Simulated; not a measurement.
# K2Ag2C2Se6, r2SCAN: a self-consistent calculation at fixed positions

Program: an electronic-structure code (development build), plane waves with its own PAW datasets. The cell is a known structure type with other elements put in, then strained and with its atoms displaced. It was generated, and needn't be a real material.

## Input

Lengths are in Å, energies in eV and positions fractional. Keys for the starting density, mixing and convergence are left out.

```yaml
crystal:
  lattice:
    - [4.077666, -0.010228, 0.044086]
    - [2.056465, -6.812376, 0.064758]
    - [-0.11324, 0.063646, -10.236601]
  atoms:
    - { symbol: K, position: [0.753109, 0.50153, 0.749416] }
    - { symbol: K, position: [0.263178, 0.474085, 0.258371] }
    - { symbol: Ag, position: [0.454764, 0.100627, 0.746594] }
    - { symbol: Ag, position: [0.553515, 0.900923, 0.248779] }
    - { symbol: C, position: [0.007814, 0.992889, 0.006725] }
    - { symbol: C, position: [0.024994, 0.992837, 0.505483] }
    - { symbol: Se, position: [0.06504, 0.874126, 0.747107] }
    - { symbol: Se, position: [0.935635, 0.121865, 0.253383] }
    - { symbol: Se, position: [0.38515, 0.255176, 0.968954] }
    - { symbol: Se, position: [0.630032, 0.752323, 0.466871] }
    - { symbol: Se, position: [0.615483, 0.748545, 0.036191] }
    - { symbol: Se, position: [0.374935, 0.261643, 0.533114] }
kpoints:
  mp_grid: { grid: [5, 3, 2], shift: [0.0, 0.5, 0.0] }
magnetization:
  spin_polarized: false
scf:
  occupations: { method: fermi_dirac }
  lower_state_search: "off"
hamiltonian:
  pseudopotentials: { kind: paw }
  xc: r2scan
basis:
  ecutwfc: 500
```

## Result

- Free energy: -51655.7841 eV per cell, -4304.6487 eV per atom (its zero depends on the PAW datasets)
- Energy extrapolated to zero smearing: -51655.5632 eV per cell
- Valence electrons: 160
- k-points at the start of the run: 16
- Spin: not polarised

Electrons near each atom are the smooth valence density's integral over a sphere (radii in Å: K 1.40, Ag 1.40, C 1.06, Se 1.40). The spheres may overlap, only waves up to 11 Å⁻¹ are summed, and the values aren't ionic charges.

| Atom | Electrons |
|---|---|
| K 1 | 7.84 |
| K 2 | 7.87 |
| Ag 3 | 18.22 |
| Ag 4 | 18.28 |
| C 5 | 2.94 |
| C 6 | 2.95 |
| Se 7 | 14.89 |
| Se 8 | 14.92 |
| Se 9 | 14.81 |
| Se 10 | 14.84 |
| Se 11 | 14.86 |
| Se 12 | 14.85 |

Long-wave Fourier components of the smooth valence density, as its integral over the cell times exp(-iG·r), in electrons:

| h k l | d, Å | Re | Im |
|---|---|---|---|
| 0 0 1 | 10.234 | -1.36 | -0.50 |
| 0 1 0 | 6.807 | 39.2 | -0.74 |
| 0 1 -1 | 5.700 | -10.2 | 1.05 |
| 0 1 1 | 5.636 | 10.3 | -0.56 |
| 0 0 2 | 5.117 | -17.2 | -1.47 |
| 0 1 -2 | 4.115 | -26.3 | 2.08 |
| 0 1 2 | 4.066 | -24.8 | -0.57 |
| 1 1 0 | 3.911 | -33.4 | 2.06 |
| 1 0 0 | 3.900 | -36.1 | 0.45 |
| 1 1 -1 | 3.683 | 14.5 | -1.84 |
| 1 0 -1 | 3.666 | -15.0 | -0.16 |
| 1 0 1 | 3.624 | 12.1 | 0.96 |
| 1 1 1 | 3.624 | -12.4 | 0.11 |
| 0 0 3 | 3.411 | 2.72 | -1.00 |

This state isn't known to be the ground state.
